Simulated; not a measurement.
# In2O6B2, LDA: a self-consistent calculation at fixed positions

Program: an electronic-structure code (development build), plane waves with its own PAW datasets. The cell matches entry 2010257 of the Crystallography Open Database, at 1.004 times its volume per atom.

## Input

Lengths are in Å, energies in eV and positions fractional. Keys for the starting density, mixing and convergence are left out.

```yaml
crystal:
  lattice:
    - [2.4141607, 1.39381143, 5.15306675]
    - [-2.4141607, 1.39381143, 5.15306675]
    - [0.0, -2.78763287, 5.15306675]
  atoms:
    - { symbol: In, position: [0.0, 0.0, 0.0] }
    - { symbol: In, position: [0.5, 0.5, 0.5] }
    - { symbol: O, position: [0.9638, 0.5362, 0.25] }
    - { symbol: O, position: [0.25, 0.9638, 0.5362] }
    - { symbol: O, position: [0.5362, 0.25, 0.9638] }
    - { symbol: O, position: [0.0362, 0.4638, 0.75] }
    - { symbol: O, position: [0.75, 0.0362, 0.4638] }
    - { symbol: O, position: [0.4638, 0.75, 0.0362] }
    - { symbol: B, position: [0.25, 0.25, 0.25] }
    - { symbol: B, position: [0.75, 0.75, 0.75] }
kpoints:
  mp_grid: { grid: [5, 5, 5], shift: [0.5, 0.5, 0.5] }
magnetization:
  spin_polarized: false
scf:
  occupations: { method: fermi_dirac }
  lower_state_search: "off"
hamiltonian:
  pseudopotentials: { kind: paw }
  xc: lda
basis:
  ecutwfc: 420
```

## Result

- Free energy: -14551.4550 eV per cell, -1455.1455 eV per atom (its zero depends on the PAW datasets)
- Energy extrapolated to zero smearing: -14551.4550 eV per cell
- Valence electrons: 68
- k-points at the start of the run: 19
- Spin: not polarised

Electrons near each atom are the smooth valence density's integral over a sphere (radii in Å: In 1.40, O 0.95, B 1.15). The spheres may overlap, only waves up to 11 Å⁻¹ are summed, and the values aren't ionic charges.

| Atom | Electrons |
|---|---|
| In 1 | 11.65 |
| In 2 | 11.65 |
| O 3 | 5.86 |
| O 4 | 5.86 |
| O 5 | 5.86 |
| O 6 | 5.86 |
| O 7 | 5.86 |
| O 8 | 5.86 |
| B 9 | 5.26 |
| B 10 | 5.26 |

Long-wave Fourier components of the smooth valence density, as its integral over the cell times exp(-iG·r), in electrons:

| h k l | d, Å | Re | Im |
|---|---|---|---|
| 0 1 1 | 3.678 | 8.84 | 0.00 |
| 1 1 0 | 3.678 | 8.84 | 0.00 |
| 1 0 1 | 3.678 | 8.84 | 0.00 |
| 1 2 1 | 2.838 | 21.1 | 0.00 |
| 1 1 2 | 2.838 | 21.1 | 0.00 |
| 2 1 1 | 2.838 | 21.1 | 0.00 |
| 2 2 2 | 2.576 | -12.9 | 0.00 |
| 1 0 -1 | 2.414 | 3.50 | 0.00 |
| 1 -1 0 | 2.414 | 3.50 | 0.00 |
| 0 1 -1 | 2.414 | 3.50 | 0.00 |
| 0 2 1 | 2.186 | -16.2 | 0.00 |
| 0 1 2 | 2.186 | 16.2 | 0.00 |
| 1 2 0 | 2.186 | 16.2 | 0.00 |
| 2 1 0 | 2.186 | -16.2 | 0.00 |

This state isn't known to be the ground state.
